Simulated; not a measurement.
# Ni2Cr2O8, PBE +U: a self-consistent calculation at fixed positions

Program: an electronic-structure code (development build), plane waves with its own PAW datasets. The cell matches entry 1008082 of the Crystallography Open Database, at 1.008 times its volume per atom.

## Input

Lengths are in Å, energies in eV and positions fractional. Keys for the starting density, mixing and convergence are left out.

```yaml
crystal:
  lattice:
    - [2.74785935, 4.12880654, 0.0]
    - [2.74785935, -4.12880654, 0.0]
    - [0.0, 0.0, -6.16238286]
  atoms:
    - { symbol: Ni, position: [0.0, 0.0, 0.0] }
    - { symbol: Ni, position: [0.0, 0.0, 0.5] }
    - { symbol: Cr, position: [0.355, 0.645, 0.75] }
    - { symbol: Cr, position: [0.645, 0.355, 0.25] }
    - { symbol: O, position: [0.24, 0.76, 0.97] }
    - { symbol: O, position: [0.76, 0.24, 0.47] }
    - { symbol: O, position: [0.76, 0.24, 0.03] }
    - { symbol: O, position: [0.24, 0.76, 0.53] }
    - { symbol: O, position: [0.24, 0.28, 0.75] }
    - { symbol: O, position: [0.76, 0.72, 0.25] }
    - { symbol: O, position: [0.28, 0.24, 0.25] }
    - { symbol: O, position: [0.72, 0.76, 0.75] }
kpoints:
  mp_grid: { grid: [4, 4, 3], shift: [0.0, 0.0, 0.5] }
magnetization:
  spin_polarized: true
scf:
  occupations: { method: fermi_dirac, width: 0.0203 }
hamiltonian:
  pseudopotentials: { kind: paw }
  xc: pbe
  hubbard:
    projectors: all-electron-ortho-atomic
    sites:
      - { species: Cr, l: d, u_eff: 4.56 }
      - { species: Ni, l: d, u_eff: 1.79 }
basis:
  ecutwfc: 420
```

## Result

- Free energy: -22959.5716 eV per cell, -1913.2976 eV per atom (its zero depends on the PAW datasets)
- Energy extrapolated to zero smearing: -22959.5716 eV per cell
- Valence electrons: 112
- k-points at the start of the run: 26 (the crystal's symmetry wasn't imposed)
- Spin: collinear
- Total spin moment of the cell: about 0.0 μB

Electrons near each atom are the smooth valence density's integral over a sphere (radii in Å: Ni 1.38, Cr 1.40, O 0.95). The spheres may overlap, only waves up to 11 Å⁻¹ are summed, and the values aren't ionic charges. The spin moments are the program's own, from other spheres that don't overlap.

| Atom | Electrons | Spin moment, μB |
|---|---|---|
| Ni 1 | 17.56 | -1.53 |
| Ni 2 | 17.56 | 1.53 |
| Cr 3 | 16.52 | 0.00 |
| Cr 4 | 16.52 | 0.00 |
| O 5 | 5.68 | -0.04 |
| O 6 | 5.68 | 0.04 |
| O 7 | 5.68 | -0.04 |
| O 8 | 5.68 | 0.04 |
| O 9 | 5.72 | 0.00 |
| O 10 | 5.72 | 0.00 |
| O 11 | 5.72 | 0.00 |
| O 12 | 5.72 | 0.00 |

Long-wave Fourier components of the smooth valence density, as its integral over the cell times exp(-iG·r), in electrons:

| h k l | d, Å | Re | Im |
|---|---|---|---|
| 0 1 0 | 4.575 | 17.2 | 0.00 |
| 1 0 0 | 4.575 | 17.2 | 0.00 |
| 1 -1 0 | 4.129 | 24.2 | 0.00 |
| 0 1 1 | 3.673 | -20.0 | 0.00 |
| 0 1 -1 | 3.673 | 20.0 | 0.00 |
| 1 0 1 | 3.673 | 20.0 | 0.00 |
| 1 0 -1 | 3.673 | -20.0 | 0.00 |
| 1 -1 1 | 3.430 | -23.4 | 0.00 |
| 1 -1 -1 | 3.430 | 23.4 | 0.00 |
| 0 0 2 | 3.081 | 7.15 | 0.00 |
| 1 1 0 | 2.748 | 43.0 | 0.00 |
| 0 1 2 | 2.556 | 36.7 | 0.00 |
| 0 1 -2 | 2.556 | 36.7 | 0.00 |
| 1 0 2 | 2.556 | 36.7 | 0.00 |

This state isn't known to be the ground state.
